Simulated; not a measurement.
# SrO6NH3, PBE: a self-consistent calculation at fixed positions

Program: an electronic-structure code (development build), plane waves with its own PAW datasets. The cell is a crystal's, with a point defect. It was generated, and needn't be a real material.

## Input

Lengths are in Å, energies in eV and positions fractional. Keys for the starting density, mixing and convergence are left out.

```yaml
crystal:
  lattice:
    - [3.254522, 5.796969, -0.053033]
    - [-3.260932, 5.80067, 0.01729]
    - [-0.037895, -0.01112, 3.487673]
  atoms:
    - { symbol: Sr, position: [0.352028, 0.325708, 0.982025] }
    - { symbol: O, position: [0.989947, 0.202798, 0.984213] }
    - { symbol: O, position: [0.182333, 0.821105, 0.993729] }
    - { symbol: O, position: [0.800725, 0.008491, 0.985832] }
    - { symbol: "N", position: [0.995438, 0.99682, 0.021897] }
    - { symbol: O, position: [0.45054, 0.001207, 0.50255] }
    - { symbol: O, position: [0.999579, 0.545119, 0.512318] }
    - { symbol: O, position: [0.552526, 0.441478, 0.501995] }
    - { symbol: H, position: [0.309058, 0.004155, 0.528898] }
    - { symbol: H, position: [0.002768, 0.686021, 0.514417] }
    - { symbol: H, position: [0.691081, 0.310449, 0.514965] }
kpoints:
  mp_grid: { grid: [3, 3, 5], shift: [0.0, 0.5, 0.0] }
magnetization:
  spin_polarized: false
scf:
  occupations: { method: fermi_dirac }
hamiltonian:
  pseudopotentials: { kind: paw }
  xc: pbe
total_charge: -2
basis:
  ecutwfc: 420
```

## Result

- Free energy: -7369.3776 eV per cell, -669.9434 eV per atom (its zero depends on the PAW datasets)
- Energy extrapolated to zero smearing: -7369.3769 eV per cell
- Valence electrons: 56
- k-points at the start of the run: 23
- Spin: not polarised

Electrons near each atom are the smooth valence density's integral over a sphere (radii in Å: Sr 1.40, O 0.95, N 1.02, H 0.66). The spheres may overlap, only waves up to 11 Å⁻¹ are summed, and the values aren't ionic charges.

| Atom | Electrons |
|---|---|
| Sr 1 | 8.19 |
| O 2 | 5.81 |
| O 3 | 6.15 |
| O 4 | 6.00 |
| N 5 | 6.74 |
| O 6 | 5.87 |
| O 7 | 5.84 |
| O 8 | 5.94 |
| H 9 | 1.17 |
| H 10 | 1.14 |
| H 11 | 1.35 |

Long-wave Fourier components of the smooth valence density, as its integral over the cell times exp(-iG·r), in electrons:

| h k l | d, Å | Re | Im |
|---|---|---|---|
| 1 1 0 | 5.799 | 5.04 | 6.96 |
| 0 1 0 | 5.683 | 5.06 | -7.83 |
| 1 0 0 | 5.677 | 4.03 | -5.23 |
| 0 0 1 | 3.487 | 6.41 | 1.97 |
| 1 2 0 | 3.326 | 2.79 | -1.90 |
| 2 1 0 | 3.323 | 2.24 | 0.81 |
| 1 -1 0 | 3.257 | 1.19 | -2.87 |
| 1 0 -1 | 3.001 | 11.6 | -3.38 |
| 1 1 -1 | 2.997 | 13.0 | 4.61 |
| 0 1 1 | 2.993 | 13.1 | -4.37 |
| 1 1 1 | 2.980 | 12.1 | 3.54 |
| 0 1 -1 | 2.951 | 11.7 | -3.68 |
| 1 0 1 | 2.942 | 11.9 | -3.04 |
| 2 2 0 | 2.899 | 9.62 | -2.91 |

This state isn't known to be the ground state.
